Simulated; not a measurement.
# Ca2Ir2P6, a composed functional: a self-consistent calculation at fixed positions

Program: an electronic-structure code (development build), plane waves with its own PAW datasets. The cell is a known structure type with other elements put in, at an estimated volume. It was generated, and needn't be a real material.

## Input

Lengths are in Å, energies in eV and positions fractional. Keys for the starting density, mixing and convergence are left out.

```yaml
crystal:
  lattice:
    - [3.51673374, 0.0, 0.0]
    - [1.75836687, -5.54089491, 0.0]
    - [0.0, 0.0, -8.18395658]
  atoms:
    - { symbol: Ca, position: [0.25049, 0.49902, 0.01] }
    - { symbol: Ca, position: [0.74951, 0.50098, 0.51] }
    - { symbol: Ir, position: [0.00141, 0.99718, 0.7618] }
    - { symbol: Ir, position: [0.99859, 0.00282, 0.2618] }
    - { symbol: P, position: [0.92506, 0.14988, 0.0083] }
    - { symbol: P, position: [0.07494, 0.85012, 0.5083] }
    - { symbol: P, position: [0.62985, 0.7403, 0.809] }
    - { symbol: P, position: [0.37015, 0.2597, 0.309] }
    - { symbol: P, position: [0.62443, 0.75114, 0.2085] }
    - { symbol: P, position: [0.37557, 0.24886, 0.7085] }
kpoints:
  mp_grid: { grid: [5, 3, 3], shift: [0.0, 0.5, 0.0] }
magnetization:
  spin_polarized: false
scf:
  occupations: { method: fermi_dirac }
  lower_state_search: "off"
hamiltonian:
  pseudopotentials: { kind: paw }
  xc: { exchange: { rpbe: 0.64, b88: 0.36 }, correlation: pbesol }
basis:
  ecutwfc: 420
```

## Result

- Free energy: -32164.4408 eV per cell, -3216.4441 eV per atom (its zero depends on the PAW datasets)
- Energy extrapolated to zero smearing: -32164.3528 eV per cell
- Valence electrons: 84
- k-points at the start of the run: 16
- Spin: not polarised

Electrons near each atom are the smooth valence density's integral over a sphere (radii in Å: Ca 1.40, Ir 1.40, P 1.39). The spheres may overlap, only waves up to 11 Å⁻¹ are summed, and the values aren't ionic charges.

| Atom | Electrons |
|---|---|
| Ca 1 | 8.85 |
| Ca 2 | 8.85 |
| Ir 3 | 16.88 |
| Ir 4 | 16.88 |
| P 5 | 5.14 |
| P 6 | 5.14 |
| P 7 | 4.88 |
| P 8 | 4.88 |
| P 9 | 4.89 |
| P 10 | 4.89 |

Long-wave Fourier components of the smooth valence density, as its integral over the cell times exp(-iG·r), in electrons:

| h k l | d, Å | Re | Im |
|---|---|---|---|
| 0 1 0 | 5.541 | 16.3 | 0.00 |
| 0 1 1 | 4.588 | -0.52 | -1.29 |
| 0 1 -1 | 4.588 | 0.52 | -1.29 |
| 0 0 2 | 4.092 | -14.3 | 2.37 |
| 1 0 0 | 3.352 | 19.8 | 0.00 |
| 1 1 0 | 3.352 | 19.8 | 0.00 |
| 0 1 2 | 3.292 | -30.9 | 4.30 |
| 0 1 -2 | 3.292 | -30.9 | -4.30 |
| 1 0 1 | 3.102 | -0.45 | -8.00 |
| 1 0 -1 | 3.102 | 0.45 | -8.00 |
| 1 1 1 | 3.102 | 0.45 | 8.00 |
| 1 1 -1 | 3.102 | -0.45 | 8.00 |
| 0 2 0 | 2.770 | 22.1 | 0.00 |
| 0 2 1 | 2.624 | -0.39 | -2.18 |

This state isn't known to be the ground state.
